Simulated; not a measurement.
# NiS4Cu2Ge, a composed functional: a self-consistent calculation at fixed positions

Program: an electronic-structure code (development build), plane waves with its own PAW datasets. The cell is a known structure type with other elements put in, at an estimated volume. It was generated, and needn't be a real material.

## Input

Lengths are in Å, energies in eV and positions fractional. Keys for the starting density, mixing and convergence are left out.

```yaml
crystal:
  lattice:
    - [0.0, 5.24348604, 0.0]
    - [5.24348604, 0.0, 0.0]
    - [2.62174253, 2.62174253, -5.18382946]
  atoms:
    - { symbol: Ni, position: [0.0, 0.0, 0.0] }
    - { symbol: S, position: [0.387, 0.387, 0.736] }
    - { symbol: S, position: [0.613, 0.123, 0.264] }
    - { symbol: S, position: [0.877, 0.877, 0.736] }
    - { symbol: S, position: [0.123, 0.613, 0.264] }
    - { symbol: Cu, position: [0.75, 0.25, 0.5] }
    - { symbol: Cu, position: [0.25, 0.75, 0.5] }
    - { symbol: Ge, position: [0.5, 0.5, 0.0] }
kpoints:
  mp_grid: { grid: [4, 4, 4], shift: [0.0, 0.0, 0.0] }
magnetization:
  spin_polarized: false
scf:
  occupations: { method: fermi_dirac, width: 0.0194 }
  lower_state_search: "off"
hamiltonian:
  pseudopotentials: { kind: paw }
  xc: { exchange: r2scan, correlation: pbesol }
basis:
  ecutwfc: 500
```

## Result

- Free energy: -27067.2204 eV per cell, -3383.4025 eV per atom (its zero depends on the PAW datasets)
- Energy extrapolated to zero smearing: -27067.2129 eV per cell
- Valence electrons: 94
- k-points at the start of the run: 13
- Spin: not polarised

Electrons near each atom are the smooth valence density's integral over a sphere (radii in Å: Ni 1.38, S 1.32, Cu 1.40, Ge 1.40). The spheres may overlap, only waves up to 11 Å⁻¹ are summed, and the values aren't ionic charges.

| Atom | Electrons |
|---|---|
| Ni 1 | 17.61 |
| S 2 | 5.55 |
| S 3 | 5.55 |
| S 4 | 5.55 |
| S 5 | 5.55 |
| Cu 6 | 19.08 |
| Cu 7 | 19.08 |
| Ge 8 | 13.24 |

Long-wave Fourier components of the smooth valence density, as the integral over the cell of the density times exp(-iG·r), in electrons:

| h k l | d, Å | Re | Im |
|---|---|---|---|
| 0 0 1 | 5.184 | -7.80 | 0.00 |
| 0 1 0 | 4.679 | 3.92 | 0.00 |
| 1 0 0 | 4.679 | 3.92 | 0.00 |
| 0 1 1 | 4.679 | 3.92 | 0.00 |
| 1 0 1 | 4.679 | 3.92 | 0.00 |
| 1 -1 0 | 3.708 | -6.23 | 0.00 |
| 1 1 1 | 3.708 | -6.23 | 0.00 |
| 1 1 0 | 3.016 | 52.4 | 10.5 |
| 1 1 2 | 3.016 | 52.4 | -10.5 |
| 1 -1 1 | 3.016 | 52.4 | 10.5 |
| 1 -1 -1 | 3.016 | 52.4 | -10.5 |
| 0 1 2 | 2.885 | 4.31 | 0.00 |
| 0 1 -1 | 2.885 | 4.31 | 0.00 |
| 1 0 2 | 2.885 | 4.31 | 0.00 |

This state isn't known to be the ground state. Spin polarisation was switched off, and a magnetic state may lie much lower.
